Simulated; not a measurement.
# Ag4Ta2Se8K2, PBE: a self-consistent calculation at fixed positions

Program: an electronic-structure code (development build), plane waves with its own PAW datasets. The cell is a slab in vacuum. It was generated, and needn't be a real material.

## Input

Lengths are in Å, energies in eV and positions fractional. Keys for the starting density, mixing and convergence are left out.

```yaml
crystal:
  lattice:
    - [10.188627, 0.0, 0.0]
    - [-1.63226, -5.607093, 0.0]
    - [0.0, 0.0, 23.35262921]
  atoms:
    - { symbol: Ag, position: [0.197232, 0.002685, 0.62732285] }
    - { symbol: Ag, position: [0.767644, 0.799977, 0.44817195] }
    - { symbol: Ta, position: [0.21201, 0.496697, 0.62704215] }
    - { symbol: Ta, position: [0.790722, 0.274897, 0.45982373] }
    - { symbol: Se, position: [0.412164, 0.806381, 0.63601529] }
    - { symbol: Se, position: [0.568156, 0.428262, 0.45552873] }
    - { symbol: K, position: [0.610778, 0.462503, 0.62667896] }
    - { symbol: K, position: [0.346237, 0.819496, 0.45684244] }
    - { symbol: Se, position: [0.004013, 0.649033, 0.6193448] }
    - { symbol: Se, position: [0.987198, 0.654287, 0.45265985] }
    - { symbol: Ag, position: [0.011762, 0.391804, 0.36398471] }
    - { symbol: Ag, position: [0.002832, 0.403982, 0.54198886] }
    - { symbol: Se, position: [0.234238, 0.295112, 0.36860631] }
    - { symbol: Se, position: [0.798774, 0.021129, 0.36733983] }
    - { symbol: Se, position: [0.205556, 0.219574, 0.55108439] }
    - { symbol: Se, position: [0.773549, 0.039262, 0.5443542] }
kpoints:
  mp_grid: { grid: [2, 3, 1], shift: [0.5, 0.0, 0.0] }
magnetization:
  spin_polarized: false
scf:
  occupations: { method: fermi_dirac, width: 0.0649 }
  lower_state_search: "off"
hamiltonian:
  pseudopotentials: { kind: paw }
  xc: pbe
efield:
  axis: 3
  dipole_correction: true
basis:
  ecutwfc: 420
```

## Result

- Free energy: -97057.4807 eV per cell, -6066.0925 eV per atom (its zero depends on the PAW datasets)
- Energy extrapolated to zero smearing: -97057.3714 eV per cell
- Valence electrons: 248
- k-points at the start of the run: 3
- Spin: not polarised

Electrons near each atom are the smooth valence density's integral over a sphere (radii in Å: Ag 1.40, Ta 1.40, Se 1.40, K 1.40). The spheres may overlap, only waves up to 11 Å⁻¹ are summed, and the values aren't ionic charges.

| Atom | Electrons |
|---|---|
| Ag 1 | 18.42 |
| Ag 2 | 18.41 |
| Ta 3 | 11.30 |
| Ta 4 | 11.17 |
| Se 5 | 15.14 |
| Se 6 | 14.96 |
| K 7 | 7.78 |
| K 8 | 7.78 |
| Se 9 | 15.28 |
| Se 10 | 15.10 |
| Ag 11 | 18.05 |
| Ag 12 | 18.38 |
| Se 13 | 14.78 |
| Se 14 | 15.15 |
| Se 15 | 15.44 |
| Se 16 | 15.14 |

Long-wave Fourier components of the smooth valence density, as its integral over the cell times exp(-iG·r), in electrons:

| h k l | d, Å | Re | Im |
|---|---|---|---|
| 0 0 1 | 23.353 | -202 | 7.73 |
| 0 0 2 | 11.676 | 92.9 | -9.17 |
| 1 0 0 | 9.783 | 55.2 | -3.62 |
| 1 0 1 | 9.023 | -14.1 | -15.6 |
| 1 0 -1 | 9.023 | -76.3 | 3.85 |
| 0 0 3 | 7.784 | 13.7 | 2.12 |
| 1 0 2 | 7.499 | -25.2 | 34.4 |
| 1 0 -2 | 7.499 | 67.4 | 19.5 |
| 1 0 3 | 6.091 | 44.0 | -34.6 |
| 1 0 -3 | 6.091 | -37.3 | -51.4 |
| 0 0 4 | 5.838 | -63.2 | 10.5 |
| 0 1 0 | 5.607 | -18.5 | -12.7 |
| 1 -1 0 | 5.585 | -8.39 | 24.3 |
| 0 1 1 | 5.452 | -5.46 | 15.6 |

This state isn't known to be the ground state.
